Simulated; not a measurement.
# SrCd, r2SCAN: a self-consistent calculation at fixed positions

Program: an electronic-structure code (development build), plane waves with its own PAW datasets. The cell is a known structure type with other elements put in, at an estimated volume. It was generated, and needn't be a real material.

## Input

Lengths are in Å, energies in eV and positions fractional. Keys for the starting density, mixing and convergence are left out.

```yaml
crystal:
  lattice:
    - [3.821512, 0.0, 0.0]
    - [0.0, 3.821512, 0.0]
    - [0.0, 0.0, 3.821512]
  atoms:
    - { symbol: Sr, position: [0.5, 0.5, 0.5] }
    - { symbol: Cd, position: [0.0, 0.0, 0.0] }
kpoints:
  mp_grid: { grid: [5, 5, 5], shift: [0.5, 0.5, 0.5] }
magnetization:
  spin_polarized: false
scf:
  occupations: { method: gaussian, width: 0.2499 }
  lower_state_search: "off"
hamiltonian:
  pseudopotentials: { kind: paw }
  xc: r2scan
basis:
  ecutwfc: 500
```

## Result

- Free energy: -11823.7489 eV per cell, -5911.8744 eV per atom (its zero depends on the PAW datasets)
- Energy extrapolated to zero smearing: -11823.7162 eV per cell
- Valence electrons: 30
- k-points at the start of the run: 10
- Spin: not polarised

Electrons near each atom are the smooth valence density's integral over a sphere (radii in Å: Sr 1.40, Cd 1.40). The spheres may overlap, only waves up to 11 Å⁻¹ are summed, and the values aren't ionic charges.

| Atom | Electrons |
|---|---|
| Sr 1 | 8.10 |
| Cd 2 | 18.82 |

Long-wave Fourier components of the smooth valence density, as its integral over the cell times exp(-iG·r), in electrons:

| h k l | d, Å | Re | Im |
|---|---|---|---|
| 0 0 1 | 3.821 | 9.61 | 0.00 |
| 0 1 0 | 3.821 | 9.61 | 0.00 |
| 1 0 0 | 3.821 | 9.61 | 0.00 |
| 0 1 1 | 2.702 | 16.5 | 0.00 |
| 0 1 -1 | 2.702 | 16.5 | 0.00 |
| 1 0 1 | 2.702 | 16.5 | 0.00 |
| 1 0 -1 | 2.702 | 16.5 | 0.00 |
| 1 1 0 | 2.702 | 16.5 | 0.00 |
| 1 -1 0 | 2.702 | 16.5 | 0.00 |
| 1 1 1 | 2.206 | 7.30 | 0.00 |
| 1 1 -1 | 2.206 | 7.30 | 0.00 |
| 1 -1 1 | 2.206 | 7.30 | 0.00 |
| 1 -1 -1 | 2.206 | 7.30 | 0.00 |
| 0 0 2 | 1.911 | 10.7 | 0.00 |

This state isn't known to be the ground state.
